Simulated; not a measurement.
# Pd5LaSe, r2SCAN +U: a self-consistent calculation at fixed positions

Program: an electronic-structure code (development build), plane waves with its own PAW datasets. The cell is a known structure type with other elements put in, at an estimated volume. It was generated, and needn't be a real material.

## Input

Lengths are in Å, energies in eV and positions fractional. Keys for the starting density, mixing and convergence are left out.

```yaml
crystal:
  lattice:
    - [4.200485, 0.0, 0.0]
    - [0.0, 4.200485, 0.0]
    - [0.0, 0.0, 7.377528]
  atoms:
    - { symbol: Pd, position: [0.5, 0.0, 0.7262] }
    - { symbol: Pd, position: [0.0, 0.5, 0.7262] }
    - { symbol: Pd, position: [0.5, 0.0, 0.2738] }
    - { symbol: Pd, position: [0.0, 0.5, 0.2738] }
    - { symbol: Pd, position: [0.0, 0.0, 0.0] }
    - { symbol: La, position: [0.5, 0.5, 0.0] }
    - { symbol: Se, position: [0.0, 0.0, 0.5] }
kpoints:
  mp_grid: { grid: [4, 4, 3], shift: [0.5, 0.5, 0.0] }
magnetization:
  spin_polarized: true
scf:
  occupations: { method: fermi_dirac }
hamiltonian:
  pseudopotentials: { kind: paw }
  xc: r2scan
  hubbard:
    projectors: all-electron-ortho-atomic
    sites: [{ species: Pd, l: d, u_eff: 0.88 }]
    double_counting: amf
basis:
  ecutwfc: 500
```

## Result

- Free energy: -46675.2075 eV per cell, -6667.8868 eV per atom (its zero depends on the PAW datasets)
- Energy extrapolated to zero smearing: -46675.1462 eV per cell
- Valence electrons: 117
- k-points at the start of the run: 6
- Spin: collinear, with every site's spin moment under 0.01 μB

Electrons near each atom are the smooth valence density's integral over a sphere (radii in Å: Pd 1.40, La 1.40, Se 1.40). The spheres may overlap, only waves up to 11 Å⁻¹ are summed, and the values aren't ionic charges.

| Atom | Electrons |
|---|---|
| Pd 1 | 17.30 |
| Pd 2 | 17.30 |
| Pd 3 | 17.30 |
| Pd 4 | 17.30 |
| Pd 5 | 17.36 |
| La 6 | 8.44 |
| Se 7 | 15.09 |

Long-wave Fourier components of the smooth valence density, as its integral over the cell times exp(-iG·r), in electrons:

| h k l | d, Å | Re | Im |
|---|---|---|---|
| 0 0 1 | 7.378 | 1.01 | 0.00 |
| 0 1 0 | 4.200 | 20.8 | 0.00 |
| 1 0 0 | 4.200 | 20.8 | 0.00 |
| 0 0 2 | 3.689 | -20.2 | 0.00 |
| 0 1 1 | 3.650 | -4.09 | 0.00 |
| 0 1 -1 | 3.650 | -4.09 | 0.00 |
| 1 0 1 | 3.650 | -4.09 | 0.00 |
| 1 0 -1 | 3.650 | -4.09 | 0.00 |
| 1 1 0 | 2.970 | -20.1 | 0.00 |
| 1 -1 0 | 2.970 | -20.1 | 0.00 |
| 0 1 2 | 2.772 | 17.7 | 0.00 |
| 0 1 -2 | 2.772 | 17.7 | 0.00 |
| 1 0 2 | 2.772 | 17.7 | 0.00 |
| 1 0 -2 | 2.772 | 17.7 | 0.00 |

This state isn't known to be the ground state.
